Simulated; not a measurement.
# ErN, r2SCAN with spin-orbit coupling: a self-consistent calculation at fixed positions

Program: an electronic-structure code (development build), plane waves with its own PAW datasets. The cell is a crystal's, with a point defect. It was generated, and needn't be a real material.

## Input

Lengths are in Å, energies in eV and positions fractional. Keys for the starting density, mixing and convergence are left out.

```yaml
crystal:
  lattice:
    - [0.002989, 2.350308, 2.332866]
    - [2.281812, 0.000931, 2.334924]
    - [2.292253, 2.362808, -0.00951]
  atoms:
    - { symbol: Er, position: [0.013991, 0.030431, 0.959403], spin: 3, spin_axis: [0.69631, 0.71774, -0.00289] }
    - { symbol: "N", position: [0.476152, 0.514103, 0.519063] }
kpoints:
  mp_grid: { grid: [7, 7, 7], shift: [0.0, 0.5, 0.5] }
magnetization:
  noncollinear: true
  spin_orbit: true
scf:
  occupations: { method: fermi_dirac }
hamiltonian:
  pseudopotentials: { kind: paw_fr }
  xc: r2scan
basis:
  ecutwfc: 500
```

## Result

- Free energy: -12466.1233 eV per cell, -6233.0617 eV per atom (its zero depends on the PAW datasets)
- Energy extrapolated to zero smearing: -12466.1232 eV per cell
- Valence electrons: 27
- k-points at the start of the run: 343
- Spin: spinor wavefunctions
- Total spin moment of the cell: about (2.0, 2.1, 0.0) μB

Electrons near each atom are the smooth valence density's integral over a sphere (radii in Å: Er 1.40, N 1.02). The spheres may overlap, only waves up to 11 Å⁻¹ are summed, and the values aren't ionic charges. The spin moments are the program's own, under a smooth weight round each atom that overlaps its neighbours', so an atom can show some of a neighbour's spin and they needn't add up to the total.

| Atom | Electrons | Spin moment (x, y, z), μB |
|---|---|---|
| Er 1 | 20.29 | 1.99, 2.05, -0.01 |
| N 2 | 5.03 | 0.07, 0.07, 0.00 |

Long-wave Fourier components of the smooth valence density, as the integral over the cell of the density times exp(-iG·r), in electrons:

| h k l | d, Å | Re | Im |
|---|---|---|---|
| 0 0 1 | 2.699 | 9.76 | 3.77 |
| 1 1 1 | 2.684 | 10.1 | -0.13 |
| 0 1 0 | 2.682 | 9.90 | -2.26 |
| 1 0 0 | 2.679 | 10.1 | -1.65 |
| 1 0 1 | 2.356 | 14.6 | 2.06 |
| 1 1 0 | 2.339 | 14.2 | -3.07 |
| 0 1 1 | 2.285 | 14.2 | 0.16 |
| 0 1 -1 | 1.664 | 8.44 | -3.33 |
| 2 1 1 | 1.656 | 9.06 | -0.74 |
| 1 1 2 | 1.645 | 8.78 | 1.52 |
| 1 0 -1 | 1.637 | 8.45 | -2.20 |
| 1 -1 0 | 1.636 | 8.83 | 1.10 |
| 1 2 1 | 1.632 | 8.67 | -1.81 |
| 1 0 2 | 1.420 | 4.57 | 2.49 |

This state isn't known to be the ground state. An open f shell has many self-consistent states, and a run often ends in a higher one.
